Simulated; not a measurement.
# Ge2As2Hg2, PBE: a self-consistent calculation at fixed positions

Program: an electronic-structure code (development build), plane waves with its own PAW datasets. The cell is a known structure type with other elements put in, then strained and with its atoms displaced. It was generated, and needn't be a real material.

## Input

Lengths are in Å, energies in eV and positions fractional. Keys for the starting density, mixing and convergence are left out.

```yaml
crystal:
  lattice:
    - [3.790856, -0.002135, 0.053474]
    - [-0.002135, 3.817105, 0.086992]
    - [0.120077, 0.195341, 8.33938]
  atoms:
    - { symbol: Ge, position: [0.979651, 0.937199, 0.994049] }
    - { symbol: Ge, position: [0.363409, 0.516524, 0.000209] }
    - { symbol: As, position: [0.522607, 0.010071, 0.58861] }
    - { symbol: As, position: [0.930366, 0.423635, 0.373315] }
    - { symbol: Hg, position: [0.489589, 0.033044, 0.256982] }
    - { symbol: Hg, position: [0.004954, 0.444773, 0.722037] }
kpoints:
  mp_grid: { grid: [5, 5, 2], shift: [0.0, 0.0, 0.5] }
magnetization:
  spin_polarized: false
scf:
  occupations: { method: fermi_dirac }
  lower_state_search: "off"
hamiltonian:
  pseudopotentials: { kind: paw }
  xc: pbe
basis:
  ecutwfc: 420
```

## Result

- Free energy: -45925.2466 eV per cell, -7654.2078 eV per atom (its zero depends on the PAW datasets)
- Energy extrapolated to zero smearing: -45925.1897 eV per cell
- Valence electrons: 98
- k-points at the start of the run: 25
- Spin: not polarised

Electrons near each atom are the smooth valence density's integral over a sphere (radii in Å: Ge 1.40, As 1.40, Hg 1.40). The spheres may overlap, only waves up to 11 Å⁻¹ are summed, and the values aren't ionic charges.

| Atom | Electrons |
|---|---|
| Ge 1 | 13.09 |
| Ge 2 | 13.13 |
| As 3 | 13.83 |
| As 4 | 13.94 |
| Hg 5 | 18.73 |
| Hg 6 | 18.64 |

Long-wave Fourier components of the smooth valence density, as its integral over the cell times exp(-iG·r), in electrons:

| h k l | d, Å | Re | Im |
|---|---|---|---|
| 0 0 1 | 8.330 | 0.45 | -2.40 |
| 0 0 2 | 4.165 | -2.29 | -1.92 |
| 0 1 0 | 3.814 | 1.02 | -8.73 |
| 1 0 0 | 3.790 | 2.74 | -1.77 |
| 0 1 1 | 3.530 | -3.16 | -3.39 |
| 1 0 1 | 3.487 | 5.90 | 4.22 |
| 1 0 -1 | 3.413 | 1.97 | -25.8 |
| 0 1 -1 | 3.409 | 0.04 | 23.3 |
| 0 1 2 | 2.880 | 5.14 | -1.00 |
| 1 0 2 | 2.844 | -3.64 | 8.62 |
| 0 0 3 | 2.777 | 33.7 | 5.39 |
| 1 0 -2 | 2.764 | 2.38 | -16.9 |
| 0 1 -2 | 2.750 | 0.18 | 21.8 |
| 1 -1 0 | 2.691 | -26.0 | 7.25 |

This state isn't known to be the ground state.
